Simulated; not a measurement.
# Ga4, r2SCAN: a self-consistent calculation at fixed positions

Program: an electronic-structure code (development build), plane waves with its own PAW datasets. The cell is disordered. It was generated, and needn't be a real material.

## Input

Lengths are in Å, energies in eV and positions fractional. Keys for the starting density, mixing and convergence are left out.

```yaml
crystal:
  lattice:
    - [4.329155, 0.282159, 0.473721]
    - [0.203016, 4.638243, -0.383835]
    - [0.319809, 0.027322, 4.474229]
  atoms:
    - { symbol: Ga, position: [0.843516, 0.473551, 0.270488] }
    - { symbol: Ga, position: [0.353689, 0.055853, 0.318474] }
    - { symbol: Ga, position: [0.924993, 0.84066, 0.785643] }
    - { symbol: Ga, position: [0.435141, 0.422918, 0.833589] }
kpoints:
  mp_grid: { grid: [4, 4, 4], shift: [0.5, 0.5, 0.0] }
magnetization:
  spin_polarized: false
scf:
  occupations: { method: fermi_dirac }
  lower_state_search: "off"
hamiltonian:
  pseudopotentials: { kind: paw }
  xc: r2scan
basis:
  ecutwfc: 500
```

## Result

- Free energy: -15160.2215 eV per cell, -3790.0554 eV per atom (its zero depends on the PAW datasets)
- Energy extrapolated to zero smearing: -15160.1990 eV per cell
- Valence electrons: 52
- k-points at the start of the run: 32
- Spin: not polarised

Electrons near each atom are the smooth valence density's integral over a sphere (radii in Å: Ga 1.40). The spheres may overlap, only waves up to 11 Å⁻¹ are summed, and the values aren't ionic charges.

| Atom | Electrons |
|---|---|
| Ga 1 | 11.75 |
| Ga 2 | 11.71 |
| Ga 3 | 11.71 |
| Ga 4 | 11.75 |

Long-wave Fourier components of the smooth valence density, as its integral over the cell times exp(-iG·r), in electrons:

| h k l | d, Å | Re | Im |
|---|---|---|---|
| 0 1 0 | 4.616 | -4.29 | -1.45 |
| 0 0 1 | 4.394 | 1.89 | -0.64 |
| 1 0 0 | 4.265 | -0.83 | 1.00 |
| 1 0 1 | 3.396 | -0.75 | 1.95 |
| 0 1 -1 | 3.341 | 2.91 | 2.23 |
| 1 1 0 | 3.327 | -5.01 | 3.07 |
| 0 1 1 | 3.045 | -13.6 | 0.03 |
| 1 -1 0 | 2.969 | 7.92 | -20.4 |
| 1 0 -1 | 2.808 | -0.76 | 0.46 |
| 1 1 1 | 2.761 | -19.8 | 23.9 |
| 1 -1 1 | 2.711 | -1.10 | 25.6 |
| 1 1 -1 | 2.556 | 31.0 | -7.05 |
| 0 2 0 | 2.308 | 14.3 | 10.9 |
| 1 -1 -1 | 2.268 | 14.7 | -17.5 |

This state isn't known to be the ground state.
